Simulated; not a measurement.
# CaIO3, r2SCAN with spin-orbit coupling: a self-consistent calculation at fixed positions

Program: an electronic-structure code (development build), plane waves with its own PAW datasets. The cell is a known structure type with other elements put in, at an estimated volume. It was generated, and needn't be a real material.

## Input

Lengths are in Å, energies in eV and positions fractional. Keys for the starting density, mixing and convergence are left out.

```yaml
crystal:
  lattice:
    - [4.329996, 0.0, 0.0]
    - [0.0, 4.329996, 0.0]
    - [0.0, 0.0, 4.329996]
  atoms:
    - { symbol: Ca, position: [0.0, 0.0, 0.0] }
    - { symbol: I, position: [0.5, 0.5, 0.5] }
    - { symbol: O, position: [0.5, 0.5, 0.0] }
    - { symbol: O, position: [0.0, 0.5, 0.5] }
    - { symbol: O, position: [0.5, 0.0, 0.5] }
kpoints:
  mp_grid: { grid: [4, 4, 4], shift: [0.0, 0.0, 0.0] }
magnetization:
  noncollinear: true
  spin_orbit: true
scf:
  occupations: { method: gaussian, width: 0.0582 }
hamiltonian:
  pseudopotentials: { kind: paw_fr }
  xc: r2scan
basis:
  ecutwfc: 500
```

## Result

- Free energy: -11039.6050 eV per cell, -2207.9210 eV per atom (its zero depends on the PAW datasets)
- Energy extrapolated to zero smearing: -11039.6025 eV per cell
- Valence electrons: 45
- k-points at the start of the run: 10
- Spin: spinor wavefunctions, with every site's spin moment under 0.01 μB

Electrons near each atom are the smooth valence density's integral over a sphere (radii in Å: Ca 1.40, I 1.40, O 0.95). The spheres may overlap, only waves up to 11 Å⁻¹ are summed, and the values aren't ionic charges.

| Atom | Electrons |
|---|---|
| Ca 1 | 8.11 |
| I 2 | 15.14 |
| O 3 | 5.61 |
| O 4 | 5.61 |
| O 5 | 5.61 |

Long-wave Fourier components of the smooth valence density, as its integral over the cell times exp(-iG·r), in electrons:

| h k l | d, Å | Re | Im |
|---|---|---|---|
| 0 0 1 | 4.330 | -11.0 | 0.00 |
| 0 1 0 | 4.330 | -11.0 | 0.00 |
| 1 0 0 | 4.330 | -11.0 | 0.00 |
| 0 1 1 | 3.062 | 11.1 | 0.00 |
| 0 1 -1 | 3.062 | 11.1 | 0.00 |
| 1 0 1 | 3.062 | 11.1 | 0.00 |
| 1 0 -1 | 3.062 | 11.1 | 0.00 |
| 1 1 0 | 3.062 | 11.1 | 0.00 |
| 1 -1 0 | 3.062 | 11.1 | 0.00 |
| 1 1 1 | 2.500 | 7.99 | 0.00 |
| 1 1 -1 | 2.500 | 7.99 | 0.00 |
| 1 -1 1 | 2.500 | 7.99 | 0.00 |
| 1 -1 -1 | 2.500 | 7.99 | 0.00 |
| 0 0 2 | 2.165 | 21.2 | 0.00 |

This state isn't known to be the ground state.
